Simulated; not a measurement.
# InPt, PBE: a self-consistent calculation at fixed positions

Program: an electronic-structure code (development build), plane waves with its own PAW datasets. The cell is a crystal's, with a point defect. It was generated, and needn't be a real material.

## Input

Lengths are in Å, energies in eV and positions fractional. Keys for the starting density, mixing and convergence are left out.

```yaml
crystal:
  lattice:
    - [3.338839, 0.005069, 0.016871]
    - [0.005069, 3.345425, -0.006221]
    - [0.016871, -0.006221, 3.331305]
  atoms:
    - { symbol: In, position: [0.45335, 0.514794, 0.493369] }
    - { symbol: Pt, position: [0.039505, 0.024764, 0.960942] }
kpoints:
  mp_grid: { grid: [5, 5, 5], shift: [0.5, 0.5, 0.5] }
magnetization:
  spin_polarized: false
scf:
  occupations: { method: fermi_dirac }
  lower_state_search: "off"
hamiltonian:
  pseudopotentials: { kind: paw }
  xc: pbe
basis:
  ecutwfc: 420
```

## Result

- Free energy: -18121.4178 eV per cell, -9060.7089 eV per atom (its zero depends on the PAW datasets)
- Energy extrapolated to zero smearing: -18121.4044 eV per cell
- Valence electrons: 31
- k-points at the start of the run: 63
- Spin: not polarised

Electrons near each atom are the smooth valence density's integral over a sphere (radii in Å: In 1.40, Pt 1.40). The spheres may overlap, only waves up to 11 Å⁻¹ are summed, and the values aren't ionic charges.

| Atom | Electrons |
|---|---|
| In 1 | 11.55 |
| Pt 2 | 16.97 |

Long-wave Fourier components of the smooth valence density, as its integral over the cell times exp(-iG·r), in electrons:

| h k l | d, Å | Re | Im |
|---|---|---|---|
| 0 1 0 | 3.345 | 3.61 | -1.09 |
| 1 0 0 | 3.339 | 3.69 | -5.36 |
| 0 0 1 | 3.331 | 3.35 | 2.57 |
| 1 0 1 | 2.370 | 13.9 | 1.91 |
| 1 1 0 | 2.367 | 13.4 | -2.09 |
| 0 1 -1 | 2.365 | 13.5 | -4.03 |
| 1 -1 0 | 2.360 | 13.7 | 1.44 |
| 0 1 1 | 2.356 | 14.0 | 0.44 |
| 1 0 -1 | 2.346 | 12.8 | -2.44 |
| 1 -1 1 | 1.934 | 1.80 | -0.97 |
| 1 1 1 | 1.933 | 1.51 | -2.03 |
| 1 1 -1 | 1.925 | 0.28 | -4.31 |
| 1 -1 -1 | 1.917 | 1.34 | -3.47 |
| 0 2 0 | 1.673 | 7.72 | -2.02 |

This state isn't known to be the ground state.
